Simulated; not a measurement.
# AuEu3O6, PBE: a self-consistent calculation at fixed positions

Program: an electronic-structure code (development build), plane waves with its own PAW datasets. The cell is strained, with displaced atoms. It was generated, and needn't be a real material.

## Input

Lengths are in Å, energies in eV and positions fractional. Keys for the starting density, mixing and convergence are left out.

```yaml
crystal:
  lattice:
    - [3.663141, -0.009455, 0.009958]
    - [-0.102473, 5.669455, -0.023265]
    - [-1.548901, -0.153969, 6.789739]
  atoms:
    - { symbol: Au, position: [0.988337, 0.997804, 0.003282] }
    - { symbol: Eu, position: [0.374662, 0.490537, 0.246395] }
    - { symbol: Eu, position: [0.600392, 0.51142, 0.748466] }
    - { symbol: O, position: [0.147247, 0.307288, 0.88363] }
    - { symbol: O, position: [0.808042, 0.705766, 0.115206] }
    - { symbol: O, position: [0.454069, 0.725815, 0.472092] }
    - { symbol: O, position: [0.525717, 0.264461, 0.507624] }
    - { symbol: O, position: [0.111007, 0.794612, 0.781554] }
    - { symbol: O, position: [0.895195, 0.207715, 0.200188] }
    - { symbol: Eu, position: [0.991177, 0.994839, 0.488193] }
kpoints:
  mp_grid: { grid: [5, 3, 3], shift: [0.5, 0.5, 0.5] }
magnetization:
  spin_polarized: false
scf:
  occupations: { method: fermi_dirac }
  lower_state_search: "off"
hamiltonian:
  pseudopotentials: { kind: paw }
  xc: pbe
basis:
  ecutwfc: 420
```

## Result

- Free energy: -42843.0627 eV per cell, -4284.3063 eV per atom (its zero depends on the PAW datasets)
- Energy extrapolated to zero smearing: -42841.9887 eV per cell
- Valence electrons: 106
- k-points at the start of the run: 23
- Spin: not polarised

Electrons near each atom are the smooth valence density's integral over a sphere (radii in Å: Au 1.40, Eu 1.40, O 0.95). The spheres may overlap, only waves up to 11 Å⁻¹ are summed, and the values aren't ionic charges.

| Atom | Electrons |
|---|---|
| Au 1 | 18.27 |
| Eu 2 | 15.06 |
| Eu 3 | 14.91 |
| O 4 | 5.62 |
| O 5 | 5.64 |
| O 6 | 5.77 |
| O 7 | 5.73 |
| O 8 | 5.66 |
| O 9 | 5.74 |
| Eu 10 | 14.81 |

Long-wave Fourier components of the smooth valence density, as its integral over the cell times exp(-iG·r), in electrons:

| h k l | d, Å | Re | Im |
|---|---|---|---|
| 0 0 1 | 6.793 | 2.58 | -1.96 |
| 0 1 0 | 5.667 | 0.48 | 0.93 |
| 0 1 -1 | 4.411 | 5.28 | 0.72 |
| 0 1 1 | 4.294 | -1.98 | -1.80 |
| 1 0 0 | 3.572 | 10.0 | 0.13 |
| 1 0 -1 | 3.495 | 19.8 | 2.27 |
| 0 0 2 | 3.397 | 4.11 | 0.62 |
| 1 -1 0 | 3.058 | 38.6 | 3.36 |
| 1 -1 -1 | 2.990 | -9.78 | 2.85 |
| 1 1 0 | 2.987 | 36.3 | 2.05 |
| 1 1 -1 | 2.959 | -14.3 | -1.02 |
| 0 1 -2 | 2.949 | 34.0 | -1.14 |
| 1 0 1 | 2.909 | 13.3 | 0.74 |
| 0 1 2 | 2.879 | 37.6 | 0.46 |

This state isn't known to be the ground state.
